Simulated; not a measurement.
# Rb3Pd3In2, a composed functional: a self-consistent calculation at fixed positions

Program: an electronic-structure code (development build), plane waves with its own PAW datasets. The cell is a known structure type with other elements put in, then strained and with its atoms displaced. It was generated, and needn't be a real material.

## Input

Lengths are in Å, energies in eV and positions fractional. Keys for the starting density, mixing and convergence are left out.

```yaml
crystal:
  lattice:
    - [3.209572, 5.509714, -0.065126]
    - [-3.155975, 5.47877, -0.00049]
    - [-3.246372, 1.773428, 7.187548]
  atoms:
    - { symbol: Rb, position: [0.493948, 0.037238, 0.488014] }
    - { symbol: Rb, position: [0.047557, 0.876816, 0.252368] }
    - { symbol: Rb, position: [0.870148, 0.145365, 0.744917] }
    - { symbol: Pd, position: [0.516047, 0.52974, 0.006636] }
    - { symbol: Pd, position: [0.023933, 0.42821, 0.007812] }
    - { symbol: Pd, position: [0.483447, 0.977726, 0.986671] }
    - { symbol: In, position: [0.251242, 0.498515, 0.697655] }
    - { symbol: In, position: [0.818712, 0.459999, 0.2748] }
kpoints:
  mp_grid: { grid: [2, 2, 2], shift: [0, 0, 0] }
magnetization:
  spin_polarized: false
scf:
  occupations: { method: fermi_dirac, width: 0.0679 }
hamiltonian:
  pseudopotentials: { kind: paw }
  xc: { preset: r2scan0, exx: 0.125 }
basis:
  ecutwfc: 500
```

## Result

The hybrid ran on the mesh above. Its free energy and density were then corrected to a 4×4×3 mesh, by adding the change that an r2SCAN run showed between the two meshes.

- Free energy: -42012.4375 eV per cell, -5251.5547 eV per atom (its zero depends on the PAW datasets)
- Valence electrons: 107
- k-points at the start of the run: 8
- Spin: not polarised

Electrons near each atom are the smooth valence density's integral over a sphere (radii in Å: Rb 1.40, Pd 1.40, In 1.40). The spheres may overlap, only waves up to 11 Å⁻¹ are summed, and the values aren't ionic charges.

| Atom | Electrons |
|---|---|
| Rb 1 | 7.46 |
| Rb 2 | 7.51 |
| Rb 3 | 7.49 |
| Pd 4 | 17.19 |
| Pd 5 | 17.21 |
| Pd 6 | 17.20 |
| In 7 | 11.42 |
| In 8 | 11.54 |

Long-wave Fourier components of the smooth valence density, as its integral over the cell times exp(-iG·r), in electrons:

| h k l | d, Å | Re | Im |
|---|---|---|---|
| 0 0 1 | 7.165 | 36.6 | -1.17 |
| 1 1 0 | 5.338 | -11.0 | -9.03 |
| 0 1 1 | 5.329 | -8.67 | 1.91 |
| 1 0 0 | 5.326 | -6.95 | -0.76 |
| 1 0 -1 | 4.965 | -22.4 | 6.75 |
| 1 1 1 | 4.869 | -24.6 | -13.6 |
| 0 1 0 | 4.862 | -19.2 | -6.44 |
| 1 1 -1 | 3.864 | 6.38 | -15.4 |
| 0 1 2 | 3.861 | 0.88 | 8.14 |
| 1 0 1 | 3.809 | 1.95 | -6.34 |
| 0 0 2 | 3.582 | 19.3 | -2.32 |
| 1 0 -2 | 3.433 | -21.4 | -2.88 |
| 1 1 2 | 3.366 | -17.0 | -13.2 |
| 0 1 -1 | 3.365 | -16.7 | -1.36 |

This state isn't known to be the ground state.
